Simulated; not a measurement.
# Ni5Si, a composed functional: a self-consistent calculation at fixed positions

Program: an electronic-structure code (development build), plane waves with its own PAW datasets. The cell is a known structure type with other elements put in, then strained and with its atoms displaced. It was generated, and needn't be a real material.

## Input

Lengths are in Å, energies in eV and positions fractional. Keys for the starting density, mixing and convergence are left out.

```yaml
crystal:
  lattice:
    - [4.722565, -0.038307, 0.038659]
    - [-2.394458, 4.051252, -0.020412]
    - [0.03204, -0.001036, 3.851138]
  atoms:
    - { symbol: Ni, position: [0.503708, 0.033405, 0.493919] }
    - { symbol: Ni, position: [0.496025, 0.510329, 0.478779] }
    - { symbol: Ni, position: [0.008096, 0.502856, 0.507527] }
    - { symbol: Si, position: [0.999042, 0.991581, 0.010979] }
    - { symbol: Ni, position: [0.312982, 0.663995, 0.980235] }
    - { symbol: Ni, position: [0.672654, 0.345242, 0.995876] }
kpoints:
  mp_grid: { grid: [5, 5, 5], shift: [0.0, 0.0, 0.5] }
magnetization:
  spin_polarized: false
scf:
  occupations: { method: fermi_dirac }
  lower_state_search: "off"
hamiltonian:
  pseudopotentials: { kind: paw }
  xc:
    exchange: { pbe: { weight: 1.0, kappa: 1.237, mu: 0.236 } }
    correlation: lda
basis:
  ecutwfc: 420
```

## Result

- Free energy: -30056.3454 eV per cell, -5009.3909 eV per atom (its zero depends on the PAW datasets)
- Energy extrapolated to zero smearing: -30056.2079 eV per cell
- Valence electrons: 94
- k-points at the start of the run: 63
- Spin: not polarised

Electrons near each atom are the smooth valence density's integral over a sphere (radii in Å: Ni 1.38, Si 1.40). The spheres may overlap, only waves up to 11 Å⁻¹ are summed, and the values aren't ionic charges.

| Atom | Electrons |
|---|---|
| Ni 1 | 18.05 |
| Ni 2 | 17.99 |
| Ni 3 | 18.12 |
| Si 4 | 2.99 |
| Ni 5 | 18.00 |
| Ni 6 | 18.02 |

Long-wave Fourier components of the smooth valence density, as its integral over the cell times exp(-iG·r), in electrons:

| h k l | d, Å | Re | Im |
|---|---|---|---|
| 1 -1 0 | 4.104 | -29.5 | -2.28 |
| 1 0 0 | 4.046 | -26.4 | -1.38 |
| 0 1 0 | 4.032 | -30.2 | -1.34 |
| 0 0 1 | 3.851 | -13.3 | 0.27 |
| 1 -1 1 | 2.829 | -0.97 | -3.41 |
| 1 0 1 | 2.809 | 3.93 | 2.32 |
| 1 -1 -1 | 2.788 | 0.95 | 2.74 |
| 0 1 -1 | 2.785 | 1.08 | 2.49 |
| 0 1 1 | 2.784 | -1.16 | 1.58 |
| 1 0 -1 | 2.770 | 1.46 | -1.75 |
| 2 -1 0 | 2.361 | 11.8 | 4.37 |
| 1 -2 0 | 2.352 | 13.1 | -4.19 |
| 1 1 0 | 2.320 | 12.1 | 3.47 |
| 2 -2 0 | 2.052 | 22.0 | 3.73 |

This state isn't known to be the ground state.
